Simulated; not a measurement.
# Cs2TeBr6, HSE06: a self-consistent calculation at fixed positions

Program: an electronic-structure code (development build), plane waves with its own PAW datasets. The cell is a known structure type with other elements put in, at an estimated volume. It was generated, and needn't be a real material.

## Input

Lengths are in Å, energies in eV and positions fractional. Keys for the starting density, mixing and convergence are left out.

```yaml
crystal:
  lattice:
    - [0.0, 5.324412, 5.324412]
    - [5.324412, 0.0, 5.324412]
    - [5.324412, 5.324412, 0.0]
  atoms:
    - { symbol: Cs, position: [0.25, 0.25, 0.25] }
    - { symbol: Cs, position: [0.75, 0.75, 0.75] }
    - { symbol: Te, position: [0.0, 0.0, 0.0] }
    - { symbol: Br, position: [0.76, 0.24, 0.24] }
    - { symbol: Br, position: [0.24, 0.76, 0.24] }
    - { symbol: Br, position: [0.24, 0.76, 0.76] }
    - { symbol: Br, position: [0.76, 0.24, 0.76] }
    - { symbol: Br, position: [0.24, 0.24, 0.76] }
    - { symbol: Br, position: [0.76, 0.76, 0.24] }
kpoints:
  mp_grid: { grid: [2, 2, 2], shift: [0, 0, 0] }
magnetization:
  spin_polarized: false
scf:
  occupations: { method: fermi_dirac }
hamiltonian:
  pseudopotentials: { kind: paw }
  xc: hse06
basis:
  ecutwfc: 420
```

## Result

The hybrid ran on the mesh above. Its free energy and density were then corrected to a 3×3×3 mesh, by adding the change that a PBE run showed between the two meshes.

- Free energy: -35055.1205 eV per cell, -3895.0134 eV per atom (its zero depends on the PAW datasets)
- Valence electrons: 76
- k-points at the start of the run: 3
- Spin: not polarised

Electrons near each atom are the smooth valence density's integral over a sphere (radii in Å: Cs 1.40, Te 1.40, Br 1.40). The spheres may overlap, only waves up to 11 Å⁻¹ are summed, and the values aren't ionic charges.

| Atom | Electrons |
|---|---|
| Cs 1 | 6.69 |
| Cs 2 | 6.69 |
| Te 3 | 14.09 |
| Br 4 | 6.16 |
| Br 5 | 6.16 |
| Br 6 | 6.16 |
| Br 7 | 6.16 |
| Br 8 | 6.16 |
| Br 9 | 6.16 |

Long-wave Fourier components of the smooth valence density, as its integral over the cell times exp(-iG·r), in electrons:

| h k l | d, Å | Re | Im |
|---|---|---|---|
| 0 0 1 | 6.148 | 15.7 | 0.00 |
| 0 1 0 | 6.148 | 15.7 | 0.00 |
| 1 0 0 | 6.148 | 15.7 | 0.00 |
| 1 1 1 | 6.148 | 15.7 | 0.00 |
| 0 1 1 | 5.324 | 11.5 | 0.00 |
| 1 0 1 | 5.324 | 11.5 | 0.00 |
| 1 1 0 | 5.324 | 11.5 | 0.00 |
| 0 1 -1 | 3.765 | 11.5 | 0.00 |
| 1 0 -1 | 3.765 | 11.5 | 0.00 |
| 1 1 2 | 3.765 | 11.5 | 0.00 |
| 1 -1 0 | 3.765 | 11.5 | 0.00 |
| 1 2 1 | 3.765 | 11.5 | 0.00 |
| 2 1 1 | 3.765 | 11.5 | 0.00 |
| 0 1 2 | 3.211 | 9.31 | 0.00 |

This state isn't known to be the ground state.
